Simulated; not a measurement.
# Ru2Sn8Mg2, PBE: a self-consistent calculation at fixed positions

Program: an electronic-structure code (development build), plane waves with its own PAW datasets. The cell is strained, with displaced atoms. It was generated, and needn't be a real material.

## Input

Lengths are in Å, energies in eV and positions fractional. Keys for the starting density, mixing and convergence are left out.

```yaml
crystal:
  lattice:
    - [0.051282, 6.797243, 0.003533]
    - [6.773791, 0.051282, -0.000313]
    - [3.412796, 3.421335, -5.594981]
  atoms:
    - { symbol: Ru, position: [0.252708, 0.252248, 0.494439] }
    - { symbol: Ru, position: [0.752161, 0.743611, 0.493322] }
    - { symbol: Sn, position: [0.710299, 0.513412, 0.274646] }
    - { symbol: Sn, position: [0.522913, 0.019346, 0.283951] }
    - { symbol: Sn, position: [0.008365, 0.204038, 0.288403] }
    - { symbol: Sn, position: [0.216837, 0.72496, 0.271381] }
    - { symbol: Sn, position: [0.783993, 0.294333, 0.721342] }
    - { symbol: Sn, position: [0.013471, 0.797126, 0.699324] }
    - { symbol: Sn, position: [0.475409, 0.965674, 0.717018] }
    - { symbol: Sn, position: [0.279173, 0.488251, 0.712358] }
    - { symbol: Mg, position: [0.000947, 0.006921, 0.007728] }
    - { symbol: Mg, position: [0.487303, 0.493551, 0.017443] }
kpoints:
  mp_grid: { grid: [3, 3, 3], shift: [0.0, 0.5, 0.5] }
magnetization:
  spin_polarized: false
scf:
  occupations: { method: methfessel_paxton, width: 0.0132 }
  lower_state_search: "off"
hamiltonian:
  pseudopotentials: { kind: paw }
  xc: pbe
basis:
  ecutwfc: 420
```

## Result

- Free energy: -63800.3015 eV per cell, -5316.6918 eV per atom (its zero depends on the PAW datasets)
- Energy extrapolated to zero smearing: -63800.3015 eV per cell
- Valence electrons: 164
- k-points at the start of the run: 14
- Spin: not polarised

Electrons near each atom are the smooth valence density's integral over a sphere (radii in Å: Ru 1.40, Sn 1.40, Mg 1.40). The spheres may overlap, only waves up to 11 Å⁻¹ are summed, and the values aren't ionic charges.

| Atom | Electrons |
|---|---|
| Ru 1 | 15.17 |
| Ru 2 | 15.16 |
| Sn 3 | 12.30 |
| Sn 4 | 12.36 |
| Sn 5 | 12.32 |
| Sn 6 | 12.32 |
| Sn 7 | 12.28 |
| Sn 8 | 12.34 |
| Sn 9 | 12.32 |
| Sn 10 | 12.34 |
| Mg 11 | 9.07 |
| Mg 12 | 9.06 |

Long-wave Fourier components of the smooth valence density, as its integral over the cell times exp(-iG·r), in electrons:

| h k l | d, Å | Re | Im |
|---|---|---|---|
| 1 0 0 | 5.812 | 0.06 | -2.66 |
| 1 0 1 | 5.807 | 2.24 | 1.24 |
| 0 1 1 | 5.795 | -1.51 | -2.01 |
| 0 1 0 | 5.795 | 0.66 | 0.74 |
| 0 0 1 | 5.597 | -29.5 | -2.96 |
| 1 1 1 | 4.834 | 16.0 | -0.25 |
| 1 -1 0 | 4.762 | 11.4 | -0.59 |
| 1 1 0 | 3.660 | 0.15 | -1.76 |
| 1 1 2 | 3.657 | -2.75 | -2.10 |
| 1 -1 -1 | 3.628 | -2.32 | 5.16 |
| 1 -1 1 | 3.625 | -3.31 | -2.68 |
| 2 0 1 | 3.398 | 14.5 | -0.08 |
| 0 2 1 | 3.387 | 10.5 | -0.56 |
| 1 0 -1 | 3.272 | -3.63 | -0.81 |

This state isn't known to be the ground state.
